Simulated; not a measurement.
# H2O4In2, PBE: a self-consistent calculation at fixed positions

Program: an electronic-structure code (development build), plane waves with its own PAW datasets. The cell matches entry 1527723 of the Crystallography Open Database, at 0.983 times its volume per atom.

## Input

Lengths are in Å, energies in eV and positions fractional. Keys for the starting density, mixing and convergence are left out.

```yaml
crystal:
  lattice:
    - [5.230343, 0.0, 0.0]
    - [0.0, 4.53429, 0.0]
    - [0.0, 0.0, 3.251563]
  atoms:
    - { symbol: H, position: [0.52, 0.213, 0.0] }
    - { symbol: H, position: [0.02, 0.787, 0.5] }
    - { symbol: O, position: [0.636, 0.018, 0.0] }
    - { symbol: O, position: [0.136, 0.982, 0.5] }
    - { symbol: O, position: [0.362, 0.478, 0.0] }
    - { symbol: O, position: [0.862, 0.522, 0.5] }
    - { symbol: In, position: [0.0, 0.26438, 0.0] }
    - { symbol: In, position: [0.5, 0.73562, 0.5] }
kpoints:
  mp_grid: { grid: [4, 4, 6], shift: [0.0, 0.5, 0.0] }
magnetization:
  spin_polarized: false
scf:
  occupations: { method: fermi_dirac }
  lower_state_search: "off"
hamiltonian:
  pseudopotentials: { kind: paw }
  xc: pbe
basis:
  ecutwfc: 420
```

## Result

- Free energy: -13498.0402 eV per cell, -1687.2550 eV per atom (its zero depends on the PAW datasets)
- Energy extrapolated to zero smearing: -13498.0402 eV per cell
- Valence electrons: 52
- k-points at the start of the run: 24
- Spin: not polarised

Electrons near each atom are the smooth valence density's integral over a sphere (radii in Å: H 0.66, O 0.95, In 1.40). The spheres may overlap, only waves up to 11 Å⁻¹ are summed, and the values aren't ionic charges.

| Atom | Electrons |
|---|---|
| H 1 | 0.89 |
| H 2 | 0.89 |
| O 3 | 5.83 |
| O 4 | 5.83 |
| O 5 | 5.74 |
| O 6 | 5.74 |
| In 7 | 11.71 |
| In 8 | 11.71 |

Long-wave Fourier components of the smooth valence density, as its integral over the cell times exp(-iG·r), in electrons:

| h k l | d, Å | Re | Im |
|---|---|---|---|
| 0 1 0 | 4.534 | -1.48 | 0.00 |
| 1 1 0 | 3.426 | -0.03 | -13.9 |
| 1 -1 0 | 3.426 | 0.03 | 13.9 |
| 1 0 1 | 2.761 | 1.91 | 0.00 |
| 1 0 -1 | 2.761 | 1.91 | 0.00 |
| 0 1 1 | 2.642 | 0.00 | -16.4 |
| 0 1 -1 | 2.642 | 0.00 | -16.4 |
| 2 0 0 | 2.615 | 11.7 | -0.23 |
| 1 1 1 | 2.358 | -1.35 | 11.2 |
| 1 1 -1 | 2.358 | -1.35 | 11.2 |
| 1 -1 1 | 2.358 | -1.35 | 11.2 |
| 1 -1 -1 | 2.358 | -1.35 | 11.2 |
| 0 2 0 | 2.267 | 1.89 | 0.00 |
| 2 1 0 | 2.265 | -0.68 | -14.0 |

This state isn't known to be the ground state.
